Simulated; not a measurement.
# Cl8Cr2Sr2, a composed functional: a self-consistent calculation at fixed positions

Program: an electronic-structure code (development build), plane waves with its own PAW datasets. The cell is a known structure type with other elements put in, at an estimated volume. It was generated, and needn't be a real material.

## Input

Lengths are in Å, energies in eV and positions fractional. Keys for the starting density, mixing and convergence are left out.

```yaml
crystal:
  lattice:
    - [0.0, 6.50694384, 0.0]
    - [6.50694384, 0.0, 0.0]
    - [3.25347192, 3.25347192, -6.96140276]
  atoms:
    - { symbol: Cl, position: [0.227, 0.322, 0.836] }
    - { symbol: Cl, position: [0.072, 0.187, 0.336] }
    - { symbol: Cl, position: [0.937, 0.842, 0.836] }
    - { symbol: Cl, position: [0.592, 0.477, 0.336] }
    - { symbol: Cl, position: [0.523, 0.928, 0.664] }
    - { symbol: Cl, position: [0.678, 0.063, 0.164] }
    - { symbol: Cl, position: [0.813, 0.408, 0.664] }
    - { symbol: Cl, position: [0.158, 0.773, 0.164] }
    - { symbol: Cr, position: [0.0, 0.0, 0.0] }
    - { symbol: Cr, position: [0.75, 0.25, 0.5] }
    - { symbol: Sr, position: [0.5, 0.5, 0.0] }
    - { symbol: Sr, position: [0.25, 0.75, 0.5] }
kpoints:
  mp_grid: { grid: [3, 3, 3], shift: [0.0, 0.0, 0.5] }
magnetization:
  spin_polarized: false
scf:
  occupations: { method: fermi_dirac }
  lower_state_search: "off"
hamiltonian:
  pseudopotentials: { kind: paw }
  xc:
    exchange: { pbe: { weight: 1.0, kappa: 0.803, mu: 0.1752 } }
    correlation: { pbe: { weight: 1.0, beta: 0.0679 } }
basis:
  ecutwfc: 420
```

## Result

- Free energy: -22331.8503 eV per cell, -1860.9875 eV per atom (its zero depends on the PAW datasets)
- Energy extrapolated to zero smearing: -22331.6062 eV per cell
- Valence electrons: 104
- k-points at the start of the run: 6
- Spin: not polarised

Electrons near each atom are the smooth valence density's integral over a sphere (radii in Å: Cl 1.28, Cr 1.40, Sr 1.40). The spheres may overlap, only waves up to 11 Å⁻¹ are summed, and the values aren't ionic charges.

| Atom | Electrons |
|---|---|
| Cl 1 | 6.33 |
| Cl 2 | 6.33 |
| Cl 3 | 6.33 |
| Cl 4 | 6.33 |
| Cl 5 | 6.33 |
| Cl 6 | 6.33 |
| Cl 7 | 6.33 |
| Cl 8 | 6.33 |
| Cr 9 | 13.96 |
| Cr 10 | 13.96 |
| Sr 11 | 7.96 |
| Sr 12 | 7.96 |

Long-wave Fourier components of the smooth valence density, as its integral over the cell times exp(-iG·r), in electrons:

| h k l | d, Å | Re | Im |
|---|---|---|---|
| 0 1 0 | 5.895 | 8.45 | -8.45 |
| 0 1 1 | 5.895 | 8.45 | 8.45 |
| 1 0 0 | 5.895 | 8.45 | 8.45 |
| 1 0 1 | 5.895 | 8.45 | -8.45 |
| 1 1 0 | 3.838 | 33.8 | 0.00 |
| 1 1 2 | 3.838 | 33.8 | 0.00 |
| 1 -1 1 | 3.838 | 33.8 | 0.00 |
| 1 -1 -1 | 3.838 | 33.8 | 0.00 |
| 0 1 2 | 3.778 | 10.0 | -10.0 |
| 0 1 -1 | 3.778 | 10.0 | 10.0 |
| 1 0 2 | 3.778 | 10.0 | 10.0 |
| 1 0 -1 | 3.778 | 10.0 | -10.0 |
| 0 0 2 | 3.481 | 15.3 | 0.00 |
| 0 2 1 | 3.253 | 10.5 | 0.00 |

This state isn't known to be the ground state.
